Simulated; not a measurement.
# In4Eu2, a composed functional: a self-consistent calculation at fixed positions

Program: an electronic-structure code (development build), plane waves with its own PAW datasets. The cell is a known structure type with other elements put in, at an estimated volume. It was generated, and needn't be a real material.

## Input

Lengths are in Å, energies in eV and positions fractional. Keys for the starting density, mixing and convergence are left out.

```yaml
crystal:
  lattice:
    - [0.0, 4.250248, 4.250248]
    - [4.250248, 0.0, 4.250248]
    - [4.250248, 4.250248, 0.0]
  atoms:
    - { symbol: In, position: [0.625, 0.625, 0.625] }
    - { symbol: In, position: [0.125, 0.625, 0.625] }
    - { symbol: In, position: [0.625, 0.625, 0.125] }
    - { symbol: In, position: [0.625, 0.125, 0.625] }
    - { symbol: Eu, position: [0.0, 0.0, 0.0] }
    - { symbol: Eu, position: [0.25, 0.25, 0.25] }
kpoints:
  mp_grid: { grid: [2, 2, 2], shift: [0, 0, 0] }
magnetization:
  spin_polarized: false
scf:
  occupations: { method: cold, width: 0.065 }
hamiltonian:
  pseudopotentials: { kind: paw }
  xc: { preset: r2scan0, exx: 0.297 }
basis:
  ecutwfc: 500
```

## Result

The hybrid ran on the mesh above. Its free energy and density were then corrected to a 4×4×4 mesh, by adding the change that an r2SCAN run showed between the two meshes.

- Free energy: -39987.8383 eV per cell, -6664.6397 eV per atom (its zero depends on the PAW datasets)
- Valence electrons: 86
- Spin: not polarised

Electrons near each atom are the smooth valence density's integral over a sphere (radii in Å: In 1.40, Eu 1.40). The spheres may overlap, only waves up to 11 Å⁻¹ are summed, and the values aren't ionic charges.

| Atom | Electrons |
|---|---|
| In 1 | 11.53 |
| In 2 | 11.54 |
| In 3 | 11.54 |
| In 4 | 11.53 |
| Eu 5 | 14.53 |
| Eu 6 | 14.53 |

Long-wave Fourier components of the smooth valence density, as its integral over the cell times exp(-iG·r), in electrons:

| h k l | d, Å | Re | Im |
|---|---|---|---|
| 0 0 1 | 4.908 | -1.56 | 1.55 |
| 0 1 0 | 4.908 | -1.48 | 1.48 |
| 1 0 0 | 4.908 | -1.55 | 1.56 |
| 1 1 1 | 4.908 | -1.48 | -1.48 |
| 1 0 1 | 4.250 | 0.00 | 0.07 |
| 0 1 -1 | 3.005 | 18.7 | 0.00 |
| 1 0 -1 | 3.005 | 18.6 | 0.01 |
| 1 1 2 | 3.005 | 18.7 | -0.01 |
| 1 2 1 | 3.005 | 18.9 | 0.00 |
| 1 -1 0 | 3.005 | 18.7 | 0.00 |
| 2 1 1 | 3.005 | 18.7 | 0.01 |
| 0 1 2 | 2.563 | 17.2 | 17.2 |
| 0 2 1 | 2.563 | 17.3 | 17.3 |
| 1 0 2 | 2.563 | 17.3 | 17.3 |

This state isn't known to be the ground state.
